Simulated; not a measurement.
# YRbS2, r2SCAN: a self-consistent calculation at fixed positions

Program: an electronic-structure code (development build), plane waves with its own PAW datasets. The cell is strained, with displaced atoms. It was generated, and needn't be a real material.

## Input

Lengths are in Å, energies in eV and positions fractional. Keys for the starting density, mixing and convergence are left out.

```yaml
crystal:
  lattice:
    - [4.012814, 0.003644, -0.001618]
    - [-2.003252, 3.477776, -0.00664]
    - [-2.008399, 1.141862, 7.553593]
  atoms:
    - { symbol: "Y", position: [0.484498, 0.490487, 0.517103] }
    - { symbol: Rb, position: [0.993, 0.021607, 0.001641] }
    - { symbol: S, position: [0.278262, 0.704924, 0.708561] }
    - { symbol: S, position: [0.786255, 0.172191, 0.32256] }
kpoints:
  mp_grid: { grid: [5, 5, 3], shift: [0.0, 0.0, 0.5] }
magnetization:
  spin_polarized: false
scf:
  occupations: { method: fermi_dirac, width: 0.1191 }
  lower_state_search: "off"
hamiltonian:
  pseudopotentials: { kind: paw }
  xc: r2scan
basis:
  ecutwfc: 500
```

## Result

- Free energy: -8957.3921 eV per cell, -2239.3480 eV per atom (its zero depends on the PAW datasets)
- Energy extrapolated to zero smearing: -8957.3921 eV per cell
- Valence electrons: 32
- k-points at the start of the run: 38
- Spin: not polarised

Electrons near each atom are the smooth valence density's integral over a sphere (radii in Å: Y 1.40, Rb 1.40, S 1.32). The spheres may overlap, only waves up to 11 Å⁻¹ are summed, and the values aren't ionic charges.

| Atom | Electrons |
|---|---|
| Y 1 | 8.93 |
| Rb 2 | 7.50 |
| S 3 | 5.51 |
| S 4 | 5.44 |

Long-wave Fourier components of the smooth valence density, as the integral over the cell of the density times exp(-iG·r), in electrons:

| h k l | d, Å | Re | Im |
|---|---|---|---|
| 0 0 1 | 7.555 | -5.48 | 1.28 |
| 0 0 2 | 3.778 | 6.12 | -0.40 |
| 0 1 0 | 3.442 | -0.49 | -0.73 |
| 1 0 0 | 3.437 | -0.91 | -0.42 |
| 1 -1 -1 | 3.433 | 0.28 | -0.70 |
| 1 0 -1 | 3.329 | 4.41 | 2.10 |
| 1 -1 0 | 3.322 | 5.23 | 4.64 |
| 0 1 1 | 3.322 | 4.56 | -2.75 |
| 0 1 -1 | 2.971 | 13.5 | 2.60 |
| 1 0 1 | 2.961 | 14.0 | -1.40 |
| 1 -1 -2 | 2.959 | 13.0 | 0.38 |
| 1 0 -2 | 2.764 | 2.15 | -1.25 |
| 1 -1 1 | 2.759 | 0.54 | -0.48 |
| 0 1 2 | 2.755 | 1.59 | 0.67 |

This state isn't known to be the ground state.
